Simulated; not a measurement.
# CuF2, a composed functional: a self-consistent calculation at fixed positions

Program: an electronic-structure code (development build), plane waves with its own PAW datasets. The cell is a known structure type with other elements put in, at an estimated volume. It was generated, and needn't be a real material.

## Input

Lengths are in Å, energies in eV and positions fractional. Keys for the starting density, mixing and convergence are left out.

```yaml
crystal:
  lattice:
    - [0.0, 2.42346771, 2.42346771]
    - [2.42346771, 0.0, 2.42346771]
    - [2.42346771, 2.42346771, 0.0]
  atoms:
    - { symbol: Cu, position: [0.0, 0.0, 0.0] }
    - { symbol: F, position: [0.25, 0.25, 0.25] }
    - { symbol: F, position: [0.75, 0.75, 0.75] }
kpoints:
  mp_grid: { grid: [6, 6, 6], shift: [0.0, 0.0, 0.0] }
magnetization:
  spin_polarized: false
scf:
  occupations: { method: fermi_dirac }
  lower_state_search: "off"
hamiltonian:
  pseudopotentials: { kind: paw }
  xc: { exchange: r2scan, correlation: pbe }
basis:
  ecutwfc: 500
```

## Result

- Free energy: -8248.6898 eV per cell, -2749.5633 eV per atom (its zero depends on the PAW datasets)
- Energy extrapolated to zero smearing: -8248.5990 eV per cell
- Valence electrons: 33
- k-points at the start of the run: 16
- Spin: not polarised

Electrons near each atom are the smooth valence density's integral over a sphere (radii in Å: Cu 1.40, F 0.96). The spheres may overlap, only waves up to 11 Å⁻¹ are summed, and the values aren't ionic charges.

| Atom | Electrons |
|---|---|
| Cu 1 | 18.52 |
| F 2 | 6.79 |
| F 3 | 6.79 |

Long-wave Fourier components of the smooth valence density, as the integral over the cell of the density times exp(-iG·r), in electrons:

| h k l | d, Å | Re | Im |
|---|---|---|---|
| 0 0 1 | 2.798 | 14.0 | 0.00 |
| 0 1 0 | 2.798 | 14.0 | 0.00 |
| 1 0 0 | 2.798 | 14.0 | 0.00 |
| 1 1 1 | 2.798 | 14.0 | 0.00 |
| 0 1 1 | 2.424 | 3.39 | 0.00 |
| 1 0 1 | 2.424 | 3.39 | 0.00 |
| 1 1 0 | 2.424 | 3.39 | 0.00 |
| 1 1 2 | 1.714 | 16.6 | 0.00 |
| 1 2 1 | 1.714 | 16.6 | 0.00 |
| 1 -1 0 | 1.714 | 16.6 | 0.00 |
| 2 1 1 | 1.714 | 16.6 | 0.00 |
| 0 1 -1 | 1.714 | 16.6 | 0.00 |
| 1 0 -1 | 1.714 | 16.6 | 0.00 |
| 0 1 2 | 1.461 | 8.42 | 0.00 |

This state isn't known to be the ground state.
